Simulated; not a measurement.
# Se8Sm6, r2SCAN +U: a self-consistent calculation at fixed positions

Program: an electronic-structure code (development build), plane waves with its own PAW datasets. The cell is disordered. It was generated, and needn't be a real material.

## Input

Lengths are in Å, energies in eV and positions fractional. Keys for the starting density, mixing and convergence are left out.

```yaml
crystal:
  lattice:
    - [6.246494, 0.466876, -2.554667]
    - [0.288743, 7.667156, 1.989509]
    - [5.769444, 0.557403, 5.278082]
  atoms:
    - { symbol: Se, position: [0.707166, 0.644298, 0.836371] }
    - { symbol: Se, position: [0.160904, 0.029475, 0.164249] }
    - { symbol: Se, position: [0.893692, 0.958499, 0.519607] }
    - { symbol: Se, position: [0.39192, 0.47554, 0.162619] }
    - { symbol: Se, position: [0.576616, 0.220934, 0.053309] }
    - { symbol: Se, position: [0.045319, 0.278756, 0.41156] }
    - { symbol: Se, position: [0.515219, 0.079073, 0.810064] }
    - { symbol: Se, position: [0.083822, 0.602183, 0.592807] }
    - { symbol: Sm, position: [0.026226, 0.682515, 0.139963] }
    - { symbol: Sm, position: [0.440905, 0.817832, 0.624568] }
    - { symbol: Sm, position: [0.533861, 0.826512, 0.158087] }
    - { symbol: Sm, position: [0.605217, 0.335282, 0.422275] }
    - { symbol: Sm, position: [0.021135, 0.063892, 0.796415] }
    - { symbol: Sm, position: [0.263927, 0.38546, 0.880266] }
kpoints:
  mp_grid: { grid: [3, 3, 3], shift: [0.0, 0.5, 0.5] }
magnetization:
  spin_polarized: false
scf:
  occupations: { method: fermi_dirac }
hamiltonian:
  pseudopotentials: { kind: paw }
  xc: r2scan
  hubbard:
    projectors: all-electron-ortho-atomic
    sites: [{ species: Sm, l: f, u_eff: 2.92 }]
basis:
  ecutwfc: 500
```

## Result

- Free energy: -93349.0160 eV per cell, -6667.7869 eV per atom (its zero depends on the PAW datasets)
- Energy extrapolated to zero smearing: -93348.8761 eV per cell
- Valence electrons: 224
- k-points at the start of the run: 14
- Spin: not polarised

Electrons near each atom are the smooth valence density's integral over a sphere (radii in Å: Se 1.40, Sm 1.40). The spheres may overlap, only waves up to 11 Å⁻¹ are summed, and the values aren't ionic charges.

| Atom | Electrons |
|---|---|
| Se 1 | 15.11 |
| Se 2 | 15.16 |
| Se 3 | 15.14 |
| Se 4 | 15.32 |
| Se 5 | 15.15 |
| Se 6 | 15.16 |
| Se 7 | 15.20 |
| Se 8 | 15.00 |
| Sm 9 | 13.81 |
| Sm 10 | 13.84 |
| Sm 11 | 13.84 |
| Sm 12 | 13.77 |
| Sm 13 | 13.81 |
| Sm 14 | 13.86 |

Eigenvalues of the Hubbard occupation matrices (for one spin):

- Sm 9 4f: 0.00 0.00 0.00 0.00 0.96 0.97 0.98
- Sm 10 4f: 0.00 0.00 0.00 0.01 0.95 0.97 0.97
- Sm 11 4f: 0.00 0.00 0.01 0.01 0.93 0.97 0.98
- Sm 12 4f: 0.00 0.00 0.00 0.01 0.96 0.97 0.98
- Sm 13 4f: 0.00 0.00 0.01 0.01 0.97 0.97 0.98
- Sm 14 4f: 0.00 0.01 0.01 0.01 0.94 0.98 0.99

Long-wave Fourier components of the smooth valence density, as the integral over the cell of the density times exp(-iG·r), in electrons:

| h k l | d, Å | Re | Im |
|---|---|---|---|
| 0 1 0 | 7.585 | 8.05 | -5.62 |
| 0 0 1 | 6.772 | 11.1 | 2.17 |
| 1 0 0 | 6.059 | -7.78 | -12.7 |
| 1 0 1 | 6.044 | -42.1 | -9.84 |
| 0 1 1 | 5.989 | -9.72 | 7.31 |
| 1 1 1 | 5.073 | -13.1 | -11.6 |
| 1 -1 0 | 5.050 | 13.3 | 2.74 |
| 1 1 0 | 4.471 | -1.41 | 16.2 |
| 0 1 -1 | 4.450 | 7.52 | -13.4 |
| 1 -1 1 | 4.443 | 5.72 | -23.3 |
| 0 2 1 | 3.815 | 29.0 | -10.3 |
| 0 2 0 | 3.792 | 1.73 | -8.26 |
| 1 0 -1 | 3.761 | -19.8 | -7.58 |
| 1 0 2 | 3.750 | -11.5 | 17.1 |

This state isn't known to be the ground state. Spin polarisation was switched off, and a magnetic state may lie much lower.
